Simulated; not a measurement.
# Au4Bi7, RPBE: a self-consistent calculation at fixed positions

Program: an electronic-structure code (development build), plane waves with its own PAW datasets. The cell is a known structure type with other elements put in, at an estimated volume, with no exact symmetry. It was generated, and needn't be a real material.

## Input

Lengths are in Å, energies in eV and positions fractional. Keys for the starting density, mixing and convergence are left out.

```yaml
crystal:
  lattice:
    - [8.50169623, -0.05091685, 0.04788181]
    - [-4.29494394, 7.25220912, 0.07273706]
    - [0.0265861, 0.0619838, 4.6365165]
  atoms:
    - { symbol: Au, position: [0.317201, 0.631116, 0.965898] }
    - { symbol: Au, position: [0.787025, 0.205502, 0.570944] }
    - { symbol: Au, position: [0.416298, 0.168731, 0.483004] }
    - { symbol: Au, position: [0.811868, 0.565225, 0.417291] }
    - { symbol: Bi, position: [0.218012, 0.807978, 0.491517] }
    - { symbol: Bi, position: [0.595144, 0.77815, 0.484714] }
    - { symbol: Bi, position: [0.201248, 0.412726, 0.500518] }
    - { symbol: Bi, position: [0.557326, 0.484687, 0.028834] }
    - { symbol: Bi, position: [0.88558, 0.388316, 0.022936] }
    - { symbol: Bi, position: [0.493324, 0.070716, 0.879736] }
    - { symbol: Bi, position: [0.013173, 0.964311, 0.008816] }
kpoints:
  mp_grid: { grid: [3, 3, 4], shift: [0.5, 0.0, 0.5] }
magnetization:
  spin_polarized: false
scf:
  occupations: { method: fermi_dirac, width: 0.08 }
  lower_state_search: "off"
hamiltonian:
  pseudopotentials: { kind: paw }
  xc: rpbe
basis:
  ecutwfc: 420
```

## Result

- Free energy: -139531.8235 eV per cell, -12684.7112 eV per atom (its zero depends on the PAW datasets)
- Energy extrapolated to zero smearing: -139531.7680 eV per cell
- Valence electrons: 181
- k-points at the start of the run: 18
- Spin: not polarised

Electrons near each atom are the smooth valence density's integral over a sphere (radii in Å: Au 1.40, Bi 1.40). The spheres may overlap, only waves up to 11 Å⁻¹ are summed, and the values aren't ionic charges.

| Atom | Electrons |
|---|---|
| Au 1 | 17.94 |
| Au 2 | 18.10 |
| Au 3 | 18.24 |
| Au 4 | 17.93 |
| Bi 5 | 12.91 |
| Bi 6 | 12.79 |
| Bi 7 | 12.85 |
| Bi 8 | 12.87 |
| Bi 9 | 13.01 |
| Bi 10 | 13.34 |
| Bi 11 | 12.66 |

Long-wave Fourier components of the smooth valence density, as its integral over the cell times exp(-iG·r), in electrons:

| h k l | d, Å | Re | Im |
|---|---|---|---|
| 1 -1 0 | 7.367 | -24.3 | -8.67 |
| 1 0 0 | 7.288 | -18.2 | 2.06 |
| 0 1 0 | 7.224 | -17.0 | -6.26 |
| 0 0 1 | 4.635 | -19.6 | 2.41 |
| 2 -1 0 | 4.250 | 8.97 | 0.83 |
| 1 -2 0 | 4.213 | 6.39 | -27.4 |
| 1 1 0 | 4.168 | 9.73 | -7.13 |
| 1 0 1 | 3.953 | 7.52 | -14.2 |
| 0 1 1 | 3.950 | 2.27 | 21.3 |
| 1 -1 -1 | 3.929 | 20.7 | 21.9 |
| 1 -1 1 | 3.917 | -2.33 | -4.82 |
| 1 0 -1 | 3.870 | -1.39 | 0.38 |
| 0 1 -1 | 3.854 | -14.8 | -5.63 |
| 2 -2 0 | 3.683 | -11.9 | -7.13 |

This state isn't known to be the ground state.
